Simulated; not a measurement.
# NH3, PBE: a self-consistent calculation at fixed positions

Program: an electronic-structure code (development build), plane waves with its own PAW datasets. The system is an isolated atom, molecule or cluster in a periodic box.

## Input

Lengths are in Å, energies in eV and positions fractional. Keys for the starting density, mixing and convergence are left out.

```yaml
crystal:
  lattice:
    - [10.402916, 0.0, 0.0]
    - [0.0, 10.30706, 0.0]
    - [0.0, 0.0, 9.753243]
  atoms:
    - { symbol: "N", position: [0.526450747, 0.485192681, 0.454688856] }
    - { symbol: H, position: [0.535625686, 0.43025761, 0.545311144] }
    - { symbol: H, position: [0.573706947, 0.56974239, 0.46893857] }
    - { symbol: H, position: [0.426293053, 0.504289745, 0.460113351] }
kpoints:
  mp_grid: { grid: [1, 1, 1], shift: [0.0, 0.0, 0.0] }
magnetization:
  spin_polarized: false
scf:
  occupations: { method: gaussian, width: 0.0901 }
  lower_state_search: "off"
hamiltonian:
  pseudopotentials: { kind: paw }
  xc: pbe
basis:
  ecutwfc: 420
```

## Result

- Free energy: -432.5564 eV per cell, -108.1391 eV per atom (its zero depends on the PAW datasets)
- Energy extrapolated to zero smearing: -432.5564 eV per cell
- Valence electrons: 8
- k-points at the start of the run: 1
- Spin: not polarised

Electrons near each atom are the smooth valence density's integral over a sphere (radii in Å: N 1.02, H 0.66). The spheres may overlap, only waves up to 11 Å⁻¹ are summed, and the values aren't ionic charges.

| Atom | Electrons |
|---|---|
| N 1 | 5.36 |
| H 2 | 0.90 |
| H 3 | 0.97 |
| H 4 | 0.89 |

Long-wave Fourier components of the smooth valence density, as its integral over the cell times exp(-iG·r), in electrons:

| h k l | d, Å | Re | Im |
|---|---|---|---|
| 1 0 0 | 10.403 | -7.45 | 1.07 |
| 0 1 0 | 10.307 | -7.52 | -0.50 |
| 0 0 1 | 9.753 | -7.33 | -1.65 |
| 1 1 0 | 7.322 | 7.05 | -0.48 |
| 1 -1 0 | 7.322 | 6.97 | -1.47 |
| 1 0 1 | 7.115 | 7.03 | 0.56 |
| 1 0 -1 | 7.115 | 6.63 | -2.51 |
| 0 1 1 | 7.084 | 6.86 | 2.02 |
| 0 1 -1 | 7.084 | 6.93 | -1.13 |
| 1 1 1 | 5.856 | -6.62 | -1.01 |
| 1 1 -1 | 5.856 | -6.32 | 1.91 |
| 1 -1 1 | 5.856 | -6.62 | -0.15 |
| 1 -1 -1 | 5.856 | -6.18 | 2.81 |
| 2 0 0 | 5.202 | 6.02 | -1.86 |

This state isn't known to be the ground state.
